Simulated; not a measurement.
# RbBi, r2SCAN: a self-consistent calculation at fixed positions

Program: an electronic-structure code (development build), plane waves with its own PAW datasets. The cell is a known structure type with other elements put in, at an estimated volume. It was generated, and needn't be a real material.

## Input

Lengths are in Å, energies in eV and positions fractional. Keys for the starting density, mixing and convergence are left out.

```yaml
crystal:
  lattice:
    - [0.0, 3.392758, 3.392758]
    - [3.392758, 0.0, 3.392758]
    - [3.392758, 3.392758, 0.0]
  atoms:
    - { symbol: Rb, position: [0.0, 0.0, 0.0] }
    - { symbol: Bi, position: [0.5, 0.5, 0.5] }
kpoints:
  mp_grid: { grid: [5, 5, 5], shift: [0.0, 0.0, 0.0] }
magnetization:
  spin_polarized: false
scf:
  occupations: { method: gaussian, width: 0.0606 }
  lower_state_search: "off"
hamiltonian:
  pseudopotentials: { kind: paw }
  xc: r2scan
basis:
  ecutwfc: 500
```

## Result

- Free energy: -15687.9671 eV per cell, -7843.9836 eV per atom (its zero depends on the PAW datasets)
- Energy extrapolated to zero smearing: -15687.9597 eV per cell
- Valence electrons: 24
- k-points at the start of the run: 10
- Spin: not polarised

Electrons near each atom are the smooth valence density's integral over a sphere (radii in Å: Rb 1.40, Bi 1.40). The spheres may overlap, only waves up to 11 Å⁻¹ are summed, and the values aren't ionic charges.

| Atom | Electrons |
|---|---|
| Rb 1 | 7.54 |
| Bi 2 | 12.84 |

Long-wave Fourier components of the smooth valence density, as its integral over the cell times exp(-iG·r), in electrons:

| h k l | d, Å | Re | Im |
|---|---|---|---|
| 0 0 1 | 3.918 | -4.55 | 0.00 |
| 0 1 0 | 3.918 | -4.55 | 0.00 |
| 1 0 0 | 3.918 | -4.55 | 0.00 |
| 1 1 1 | 3.918 | -4.55 | 0.00 |
| 0 1 1 | 3.393 | 13.7 | 0.00 |
| 1 0 1 | 3.393 | 13.7 | 0.00 |
| 1 1 0 | 3.393 | 13.7 | 0.00 |
| 0 1 -1 | 2.399 | 8.83 | 0.00 |
| 1 0 -1 | 2.399 | 8.83 | 0.00 |
| 1 1 2 | 2.399 | 8.83 | 0.00 |
| 1 2 1 | 2.399 | 8.83 | 0.00 |
| 1 -1 0 | 2.399 | 8.83 | 0.00 |
| 2 1 1 | 2.399 | 8.83 | 0.00 |
| 0 1 2 | 2.046 | -2.55 | 0.00 |

This state isn't known to be the ground state.
